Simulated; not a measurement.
# Au2Tb2O4, a composed functional: a self-consistent calculation at fixed positions

Program: an electronic-structure code (development build), plane waves with its own PAW datasets. The cell is a known structure type with other elements put in, then strained and with its atoms displaced. It was generated, and needn't be a real material.

## Input

Lengths are in Å, energies in eV and positions fractional. Keys for the starting density, mixing and convergence are left out.

```yaml
crystal:
  lattice:
    - [1.69722, 2.983751, 0.026511]
    - [-1.754966, 3.017091, 0.102446]
    - [-0.289475, 0.283826, 13.157327]
  atoms:
    - { symbol: Au, position: [0.425718, 0.291301, 0.248197] }
    - { symbol: Au, position: [0.655455, 0.664839, 0.748528] }
    - { symbol: Tb, position: [0.000517, 0.00834, 0.004591] }
    - { symbol: Tb, position: [0.062103, 0.012916, 0.507009] }
    - { symbol: O, position: [0.363856, 0.333589, 0.075663] }
    - { symbol: O, position: [0.65057, 0.731155, 0.577439] }
    - { symbol: O, position: [0.356791, 0.356165, 0.420081] }
    - { symbol: O, position: [0.632221, 0.677417, 0.932774] }
kpoints:
  mp_grid: { grid: [6, 6, 2], shift: [0.5, 0.0, 0.0] }
magnetization:
  spin_polarized: false
scf:
  occupations: { method: fermi_dirac }
  lower_state_search: "off"
hamiltonian:
  pseudopotentials: { kind: paw }
  xc: { exchange: { b88: 0.63, pbe: 0.37 }, correlation: lda }
basis:
  ecutwfc: 420
```

## Result

- Free energy: -48911.9499 eV per cell, -6113.9937 eV per atom (its zero depends on the PAW datasets)
- Energy extrapolated to zero smearing: -48911.6318 eV per cell
- Valence electrons: 100
- k-points at the start of the run: 36
- Spin: not polarised

Electrons near each atom are the smooth valence density's integral over a sphere (radii in Å: Au 1.40, Tb 1.40, O 0.95). The spheres may overlap, only waves up to 11 Å⁻¹ are summed, and the values aren't ionic charges.

| Atom | Electrons |
|---|---|
| Au 1 | 17.60 |
| Au 2 | 17.59 |
| Tb 3 | 17.24 |
| Tb 4 | 17.25 |
| O 5 | 5.73 |
| O 6 | 5.77 |
| O 7 | 5.66 |
| O 8 | 5.71 |

Long-wave Fourier components of the smooth valence density, as its integral over the cell times exp(-iG·r), in electrons:

| h k l | d, Å | Re | Im |
|---|---|---|---|
| 0 0 1 | 13.139 | 0.29 | -0.10 |
| 0 0 2 | 6.569 | 12.6 | -3.36 |
| 0 0 3 | 4.380 | 1.42 | 0.41 |
| 0 0 4 | 3.285 | 44.3 | -2.44 |
| 0 1 0 | 3.013 | 6.68 | -1.68 |
| 1 1 0 | 2.998 | 7.07 | -3.66 |
| 0 1 1 | 2.976 | -29.3 | -1.96 |
| 1 0 0 | 2.967 | -6.03 | 0.04 |
| 1 1 1 | 2.950 | 31.3 | 0.14 |
| 1 0 -1 | 2.904 | 20.7 | -0.13 |
| 0 1 -1 | 2.900 | 26.9 | 0.89 |
| 1 1 -1 | 2.896 | -26.3 | 7.00 |
| 1 0 1 | 2.884 | -20.2 | 8.04 |
| 0 1 2 | 2.802 | 26.4 | -2.25 |

This state isn't known to be the ground state.
